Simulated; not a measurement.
# Ti5Se8Tl, r2SCAN: a self-consistent calculation at fixed positions

Program: an electronic-structure code (development build), plane waves with its own PAW datasets. The cell is strained, with displaced atoms. It was generated, and needn't be a real material.

## Input

Lengths are in Å, energies in eV and positions fractional. Keys for the starting density, mixing and convergence are left out.

```yaml
crystal:
  lattice:
    - [-0.016487, 3.615206, -0.01824]
    - [9.21165, -1.85079, -0.172221]
    - [2.350345, 0.034722, -8.486435]
  atoms:
    - { symbol: Ti, position: [0.148847, 0.321675, 0.493693] }
    - { symbol: Ti, position: [0.893252, 0.702071, 0.501674] }
    - { symbol: Ti, position: [0.7859, 0.571444, 0.845541] }
    - { symbol: Ti, position: [0.216837, 0.390235, 0.163608] }
    - { symbol: Se, position: [0.676016, 0.344406, 0.98674] }
    - { symbol: Se, position: [0.342657, 0.675881, 0.001026] }
    - { symbol: Se, position: [0.960893, 0.845332, 0.672897] }
    - { symbol: Se, position: [0.010598, 0.169949, 0.313924] }
    - { symbol: Ti, position: [0.549944, 0.002007, 0.51838] }
    - { symbol: Se, position: [0.356839, 0.537462, 0.667394] }
    - { symbol: Se, position: [0.728749, 0.471939, 0.369933] }
    - { symbol: Se, position: [0.610402, 0.175705, 0.675473] }
    - { symbol: Se, position: [0.415746, 0.822911, 0.308888] }
    - { symbol: Tl, position: [0.97382, 0.984294, 0.02366] }
kpoints:
  mp_grid: { grid: [5, 2, 2], shift: [0.0, 0.0, 0.0] }
magnetization:
  spin_polarized: false
scf:
  occupations: { method: fermi_dirac }
  lower_state_search: "off"
hamiltonian:
  pseudopotentials: { kind: paw }
  xc: r2scan
basis:
  ecutwfc: 500
```

## Result

- Free energy: -67818.5493 eV per cell, -4844.1821 eV per atom (its zero depends on the PAW datasets)
- Energy extrapolated to zero smearing: -67818.4050 eV per cell
- Valence electrons: 201
- k-points at the start of the run: 12
- Spin: not polarised

Electrons near each atom are the smooth valence density's integral over a sphere (radii in Å: Ti 1.40, Se 1.40, Tl 1.40). The spheres may overlap, only waves up to 11 Å⁻¹ are summed, and the values aren't ionic charges.

| Atom | Electrons |
|---|---|
| Ti 1 | 11.33 |
| Ti 2 | 11.28 |
| Ti 3 | 11.57 |
| Ti 4 | 11.37 |
| Se 5 | 15.50 |
| Se 6 | 15.13 |
| Se 7 | 15.47 |
| Se 8 | 15.60 |
| Ti 9 | 11.08 |
| Se 10 | 15.46 |
| Se 11 | 15.42 |
| Se 12 | 15.26 |
| Se 13 | 15.19 |
| Tl 14 | 11.15 |

Long-wave Fourier components of the smooth valence density, as the integral over the cell of the density times exp(-iG·r), in electrons:

| h k l | d, Å | Re | Im |
|---|---|---|---|
| 0 1 0 | 8.821 | -19.4 | 0.55 |
| 0 0 1 | 8.438 | -22.4 | 1.00 |
| 0 1 1 | 7.214 | -23.6 | -1.62 |
| 0 1 -1 | 5.378 | 0.60 | 4.06 |
| 0 2 1 | 4.468 | 21.9 | 8.39 |
| 0 2 0 | 4.410 | -4.02 | 6.65 |
| 0 1 2 | 4.317 | -5.95 | -9.66 |
| 0 0 2 | 4.219 | 12.7 | -3.05 |
| 0 2 2 | 3.607 | 4.31 | 5.05 |
| 1 -1 0 | 3.550 | -0.27 | 4.69 |
| 1 0 0 | 3.533 | -2.09 | 9.30 |
| 0 2 -1 | 3.518 | -16.7 | -4.62 |
| 0 1 -2 | 3.442 | -4.41 | 12.6 |
| 1 0 1 | 3.341 | -16.6 | -11.4 |

This state isn't known to be the ground state.
